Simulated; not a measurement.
# Nd2Se2Cl4, PBE: a self-consistent calculation at fixed positions

Program: an electronic-structure code (development build), plane waves with its own PAW datasets. The cell is a known structure type with other elements put in, then strained and with its atoms displaced. It was generated, and needn't be a real material.

## Input

Lengths are in Å, energies in eV and positions fractional. Keys for the starting density, mixing and convergence are left out.

```yaml
crystal:
  lattice:
    - [4.01982, -0.055036, -0.005341]
    - [2.171506, -12.283289, 0.067852]
    - [0.005344, 0.02403, -4.112387]
  atoms:
    - { symbol: Nd, position: [0.141602, 0.660991, 0.739875] }
    - { symbol: Nd, position: [0.728633, 0.357754, 0.280932] }
    - { symbol: Se, position: [0.301799, 0.420265, 0.70242] }
    - { symbol: Se, position: [0.768079, 0.601346, 0.213301] }
    - { symbol: Cl, position: [0.948079, 0.142702, 0.764156] }
    - { symbol: Cl, position: [0.983698, 0.892341, 0.275564] }
    - { symbol: Cl, position: [0.542688, 0.846038, 0.759652] }
    - { symbol: Cl, position: [0.433978, 0.150345, 0.240645] }
kpoints:
  mp_grid: { grid: [5, 2, 5], shift: [0.5, 0.5, 0.5] }
magnetization:
  spin_polarized: false
scf:
  occupations: { method: fermi_dirac }
  lower_state_search: "off"
hamiltonian:
  pseudopotentials: { kind: paw }
  xc: pbe
basis:
  ecutwfc: 420
```

## Result

- Free energy: -29923.4584 eV per cell, -3740.4323 eV per atom (its zero depends on the PAW datasets)
- Energy extrapolated to zero smearing: -29922.7891 eV per cell
- Valence electrons: 88
- k-points at the start of the run: 25
- Spin: not polarised

Electrons near each atom are the smooth valence density's integral over a sphere (radii in Å: Nd 1.40, Se 1.40, Cl 1.28). The spheres may overlap, only waves up to 11 Å⁻¹ are summed, and the values aren't ionic charges.

| Atom | Electrons |
|---|---|
| Nd 1 | 11.50 |
| Nd 2 | 11.56 |
| Se 3 | 15.27 |
| Se 4 | 15.16 |
| Cl 5 | 6.01 |
| Cl 6 | 6.00 |
| Cl 7 | 6.06 |
| Cl 8 | 6.02 |

Long-wave Fourier components of the smooth valence density, as its integral over the cell times exp(-iG·r), in electrons:

| h k l | d, Å | Re | Im |
|---|---|---|---|
| 0 1 0 | 12.252 | -24.1 | 1.74 |
| 0 2 0 | 6.126 | 0.80 | -0.85 |
| 0 0 1 | 4.112 | -2.96 | -0.04 |
| 0 3 0 | 4.084 | 4.33 | -1.75 |
| 1 1 0 | 3.983 | -1.02 | 7.10 |
| 1 0 0 | 3.949 | 1.88 | 3.80 |
| 0 1 -1 | 3.912 | 3.98 | 4.36 |
| 0 1 1 | 3.885 | 0.63 | 2.83 |
| 1 2 0 | 3.645 | 5.32 | -12.0 |
| 1 -1 0 | 3.568 | 4.51 | -7.51 |
| 0 2 -1 | 3.433 | 5.21 | -6.61 |
| 0 2 1 | 3.396 | -7.18 | -8.47 |
| 1 3 0 | 3.149 | -11.9 | 12.3 |
| 1 -2 0 | 3.067 | -7.58 | 7.28 |

This state isn't known to be the ground state.
